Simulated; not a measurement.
# O6I2Bi2, r2SCAN: a self-consistent calculation at fixed positions

Program: an electronic-structure code (development build), plane waves with its own PAW datasets. The cell is a known structure type with other elements put in, then strained and with its atoms displaced. It was generated, and needn't be a real material.

## Input

Lengths are in Å, energies in eV and positions fractional. Keys for the starting density, mixing and convergence are left out.

```yaml
crystal:
  lattice:
    - [5.467422, 0.0289, -0.049843]
    - [2.700216, -6.343038, 0.130999]
    - [0.047964, 0.129456, -5.395917]
  atoms:
    - { symbol: O, position: [0.246333, 0.014576, 0.992231] }
    - { symbol: O, position: [0.757135, 0.013506, 0.517322] }
    - { symbol: O, position: [0.754116, 0.986133, 0.977271] }
    - { symbol: O, position: [0.244503, 0.005273, 0.488759] }
    - { symbol: I, position: [0.760651, 0.508369, 0.782949] }
    - { symbol: I, position: [0.268737, 0.50292, 0.240292] }
    - { symbol: Bi, position: [0.053491, 0.856627, 0.74341] }
    - { symbol: Bi, position: [0.927407, 0.141808, 0.249619] }
    - { symbol: O, position: [0.423119, 0.192871, 0.741062] }
    - { symbol: O, position: [0.59499, 0.808698, 0.262251] }
kpoints:
  mp_grid: { grid: [4, 3, 4], shift: [0.5, 0.0, 0.5] }
magnetization:
  spin_polarized: false
scf:
  occupations: { method: fermi_dirac }
  lower_state_search: "off"
hamiltonian:
  pseudopotentials: { kind: paw }
  xc: r2scan
basis:
  ecutwfc: 500
```

## Result

- Free energy: -43267.6065 eV per cell, -4326.7607 eV per atom (its zero depends on the PAW datasets)
- Energy extrapolated to zero smearing: -43267.3950 eV per cell
- Valence electrons: 100
- k-points at the start of the run: 24
- Spin: not polarised

Electrons near each atom are the smooth valence density's integral over a sphere (radii in Å: O 0.95, I 1.40, Bi 1.40). The spheres may overlap, only waves up to 11 Å⁻¹ are summed, and the values aren't ionic charges.

| Atom | Electrons |
|---|---|
| O 1 | 5.53 |
| O 2 | 5.61 |
| O 3 | 5.63 |
| O 4 | 5.50 |
| I 5 | 14.94 |
| I 6 | 14.94 |
| Bi 7 | 13.11 |
| Bi 8 | 12.94 |
| O 9 | 5.11 |
| O 10 | 5.11 |

Long-wave Fourier components of the smooth valence density, as its integral over the cell times exp(-iG·r), in electrons:

| h k l | d, Å | Re | Im |
|---|---|---|---|
| 0 1 0 | 6.352 | 12.5 | 0.43 |
| 0 0 1 | 5.391 | 2.62 | 0.98 |
| 1 0 0 | 5.040 | 11.6 | 1.83 |
| 1 1 0 | 5.003 | 11.6 | 1.70 |
| 0 1 -1 | 4.212 | 3.21 | -1.04 |
| 0 1 1 | 4.015 | -10.4 | 1.54 |
| 1 0 1 | 3.748 | -12.2 | 4.14 |
| 1 1 -1 | 3.672 | -7.98 | 1.28 |
| 1 1 1 | 3.662 | 5.44 | -5.00 |
| 1 0 -1 | 3.618 | 12.1 | -0.61 |
| 1 -1 0 | 3.364 | 8.41 | 0.18 |
| 1 2 0 | 3.332 | 5.21 | -0.15 |
| 0 2 0 | 3.176 | 28.7 | -2.56 |
| 1 -1 1 | 2.919 | 41.6 | -1.87 |

This state isn't known to be the ground state.
